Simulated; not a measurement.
# TiC, a composed functional: a self-consistent calculation at fixed positions

Program: an electronic-structure code (development build), plane waves with its own PAW datasets. The cell is a slab in vacuum. It was generated, and needn't be a real material.

## Input

Lengths are in Å, energies in eV and positions fractional. Keys for the starting density, mixing and convergence are left out.

```yaml
crystal:
  lattice:
    - [3.007767, 0.0, 0.0]
    - [1.555667, -2.647773, 0.0]
    - [0.0, 0.0, 18.14424976]
  atoms:
    - { symbol: Ti, position: [0.070883, 0.099506, 0.46846798] }
    - { symbol: C, position: [0.783695, 0.747852, 0.53153202] }
kpoints:
  mp_grid: { grid: [7, 7, 1], shift: [0.5, 0.0, 0.0] }
magnetization:
  spin_polarized: false
scf:
  occupations: { method: fermi_dirac, width: 0.0101 }
  lower_state_search: "off"
hamiltonian:
  pseudopotentials: { kind: paw }
  xc: { exchange: r2scan, correlation: pbe }
efield:
  axis: 3
  dipole_correction: true
  amplitude: -0.253
basis:
  ecutwfc: 500
```

## Result

- Free energy: -2752.6074 eV per cell, -1376.3037 eV per atom (its zero depends on the PAW datasets)
- Energy extrapolated to zero smearing: -2752.6068 eV per cell
- Valence electrons: 16
- k-points at the start of the run: 25
- Spin: not polarised

Electrons near each atom are the smooth valence density's integral over a sphere (radii in Å: Ti 1.40, C 1.06). The spheres may overlap, only waves up to 11 Å⁻¹ are summed, and the values aren't ionic charges.

| Atom | Electrons |
|---|---|
| Ti 1 | 11.14 |
| C 2 | 3.55 |

Long-wave Fourier components of the smooth valence density, as its integral over the cell times exp(-iG·r), in electrons:

| h k l | d, Å | Re | Im |
|---|---|---|---|
| 0 0 1 | 18.144 | -15.4 | -1.47 |
| 0 0 2 | 9.072 | 13.8 | 2.74 |
| 0 0 3 | 6.048 | -11.5 | -3.69 |
| 0 0 4 | 4.536 | 8.91 | 4.32 |
| 0 0 5 | 3.629 | -6.27 | -4.65 |
| 0 0 6 | 3.024 | 3.82 | 4.73 |
| 0 1 0 | 2.648 | 5.22 | -1.76 |
| 1 1 0 | 2.637 | 1.11 | -5.26 |
| 0 1 1 | 2.620 | -6.13 | 0.71 |
| 0 1 -1 | 2.620 | -4.04 | 2.74 |
| 1 1 1 | 2.610 | -2.25 | 4.22 |
| 1 1 -1 | 2.610 | 0.06 | 6.02 |
| 1 0 0 | 2.593 | 6.18 | -0.82 |
| 0 0 7 | 2.592 | -1.71 | -4.58 |

This state isn't known to be the ground state.
